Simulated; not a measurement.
# Ba2Y2Ag2Te6, r2SCAN: a self-consistent calculation at fixed positions

Program: an electronic-structure code (development build), plane waves with its own PAW datasets. The cell is strained, with displaced atoms. It was generated, and needn't be a real material.

## Input

Lengths are in Å, energies in eV and positions fractional. Keys for the starting density, mixing and convergence are left out.

```yaml
crystal:
  lattice:
    - [4.292262, -0.049157, -0.01879]
    - [2.227684, -7.280742, 0.084158]
    - [0.047573, 0.142773, -11.094398]
  atoms:
    - { symbol: Ba, position: [0.722461, 0.522298, 0.736219] }
    - { symbol: Ba, position: [0.260472, 0.501204, 0.235535] }
    - { symbol: "Y", position: [0.951077, 0.95332, 0.999725] }
    - { symbol: "Y", position: [0.956364, 0.023753, 0.520845] }
    - { symbol: Ag, position: [0.444201, 0.039582, 0.747634] }
    - { symbol: Ag, position: [0.554802, 0.898865, 0.243477] }
    - { symbol: Te, position: [0.36941, 0.276918, 0.946595] }
    - { symbol: Te, position: [0.597126, 0.709622, 0.463795] }
    - { symbol: Te, position: [0.702413, 0.672204, 0.081891] }
    - { symbol: Te, position: [0.322353, 0.269352, 0.570009] }
    - { symbol: Te, position: [0.145461, 0.847563, 0.757145] }
    - { symbol: Te, position: [0.852455, 0.150791, 0.229869] }
kpoints:
  mp_grid: { grid: [5, 3, 2], shift: [0.0, 0.5, 0.0] }
magnetization:
  spin_polarized: false
scf:
  occupations: { method: methfessel_paxton, width: 0.0264 }
  lower_state_search: "off"
hamiltonian:
  pseudopotentials: { kind: paw }
  xc: r2scan
basis:
  ecutwfc: 500
```

## Result

- Free energy: -76837.5187 eV per cell, -6403.1266 eV per atom (its zero depends on the PAW datasets)
- Energy extrapolated to zero smearing: -76837.5187 eV per cell
- Valence electrons: 176
- k-points at the start of the run: 16
- Spin: not polarised

Electrons near each atom are the smooth valence density's integral over a sphere (radii in Å: Ba 1.40, Y 1.40, Ag 1.40, Te 1.40). The spheres may overlap, only waves up to 11 Å⁻¹ are summed, and the values aren't ionic charges.

| Atom | Electrons |
|---|---|
| Ba 1 | 7.43 |
| Ba 2 | 7.47 |
| Y 3 | 8.89 |
| Y 4 | 8.86 |
| Ag 5 | 18.54 |
| Ag 6 | 18.32 |
| Te 7 | 14.23 |
| Te 8 | 14.24 |
| Te 9 | 14.49 |
| Te 10 | 14.40 |
| Te 11 | 14.69 |
| Te 12 | 14.33 |

Long-wave Fourier components of the smooth valence density, as its integral over the cell times exp(-iG·r), in electrons:

| h k l | d, Å | Re | Im |
|---|---|---|---|
| 0 0 1 | 11.091 | 2.26 | 1.99 |
| 0 1 0 | 7.253 | 35.5 | 6.80 |
| 0 1 -1 | 6.144 | -11.9 | -6.17 |
| 0 1 1 | 6.000 | 8.89 | 6.69 |
| 0 0 2 | 5.546 | -18.5 | -16.2 |
| 0 1 -2 | 4.462 | -23.8 | -7.46 |
| 0 1 2 | 4.351 | -25.1 | -5.48 |
| 1 1 0 | 4.141 | -22.2 | -4.37 |
| 1 0 0 | 4.090 | -28.4 | 2.77 |
| 1 1 1 | 3.881 | -6.10 | 8.80 |
| 1 1 -1 | 3.877 | 5.27 | 11.4 |
| 1 0 1 | 3.857 | 36.3 | 4.54 |
| 1 0 -1 | 3.817 | -27.7 | 5.32 |
| 0 0 3 | 3.697 | -11.5 | 3.82 |

This state isn't known to be the ground state.
